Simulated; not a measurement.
# Ru3TmB2, r2SCAN +U with spin-orbit coupling: a self-consistent calculation at fixed positions

Program: an electronic-structure code (development build), plane waves with its own PAW datasets. The cell is strained, with displaced atoms. It was generated, and needn't be a real material.

## Input

Lengths are in Å, energies in eV and positions fractional. Keys for the starting density, mixing and convergence are left out.

```yaml
crystal:
  lattice:
    - [2.680024, 4.642956, 0.000423]
    - [-2.680983, 4.64351, -0.000282]
    - [0.000389, 4.5e-05, 2.956681]
  atoms:
    - { symbol: Ru, position: [0.485775, 0.507593, 0.519473] }
    - { symbol: Ru, position: [0.491734, 0.007244, 0.509859] }
    - { symbol: Ru, position: [0.998612, 0.513288, 0.501182] }
    - { symbol: Tm, position: [0.000162, 0.006165, 0.004749] }
    - { symbol: B, position: [0.345723, 0.32628, 0.987634] }
    - { symbol: B, position: [0.661601, 0.672027, 0.977529] }
kpoints:
  mp_grid: { grid: [4, 4, 6], shift: [0.0, 0.0, 0.0] }
magnetization:
  noncollinear: true
  spin_orbit: true
scf:
  occupations: { method: fermi_dirac }
hamiltonian:
  pseudopotentials: { kind: paw_fr }
  xc: r2scan
  hubbard:
    projectors: all-electron-ortho-atomic
    sites: [{ species: Ru, l: d, u: 5.07, j: 0.41 }]
basis:
  ecutwfc: 500
```

## Result

- Free energy: -30854.2416 eV per cell, -5142.3736 eV per atom (its zero depends on the PAW datasets)
- Energy extrapolated to zero smearing: -30854.0422 eV per cell
- Valence electrons: 77
- k-points at the start of the run: 52
- Spin: spinor wavefunctions, with every site's spin moment under 0.01 μB

Electrons near each atom are the smooth valence density's integral over a sphere (radii in Å: Ru 1.40, Tm 1.40, B 1.15). The spheres may overlap, only waves up to 11 Å⁻¹ are summed, and the values aren't ionic charges.

| Atom | Electrons |
|---|---|
| Ru 1 | 15.88 |
| Ru 2 | 15.90 |
| Ru 3 | 15.79 |
| Tm 4 | 20.94 |
| B 5 | 3.38 |
| B 6 | 3.26 |

Eigenvalues of the Hubbard occupation matrices (spin and orbital together):

- Ru 1 4d: 0.60 0.60 0.67 0.67 0.75 0.75 0.81 0.81 0.87 0.87
- Ru 2 4d: 0.60 0.60 0.67 0.67 0.75 0.75 0.81 0.81 0.87 0.87
- Ru 3 4d: 0.61 0.61 0.67 0.67 0.75 0.75 0.80 0.80 0.88 0.88

Long-wave Fourier components of the smooth valence density, as its integral over the cell times exp(-iG·r), in electrons:

| h k l | d, Å | Re | Im |
|---|---|---|---|
| 0 1 0 | 4.643 | 4.26 | 0.35 |
| 1 1 0 | 4.643 | 4.15 | 0.70 |
| 1 0 0 | 4.643 | 3.95 | -1.68 |
| 0 0 1 | 2.957 | -10.5 | 1.72 |
| 1 2 0 | 2.681 | 7.83 | -2.14 |
| 1 -1 0 | 2.680 | 7.95 | -0.01 |
| 2 1 0 | 2.680 | 8.03 | -0.77 |
| 0 1 -1 | 2.494 | 21.0 | -0.16 |
| 1 0 1 | 2.494 | 20.8 | -0.92 |
| 1 1 1 | 2.494 | 21.0 | -1.52 |
| 1 1 -1 | 2.494 | 21.0 | -1.30 |
| 0 1 1 | 2.494 | 20.8 | -2.31 |
| 1 0 -1 | 2.494 | 20.7 | 3.03 |
| 0 2 0 | 2.322 | 33.9 | -3.58 |

A later search on this cell and these settings reached a lower state, so the state above isn't the ground state. An open f shell has many self-consistent states, and a run often ends in a higher one.
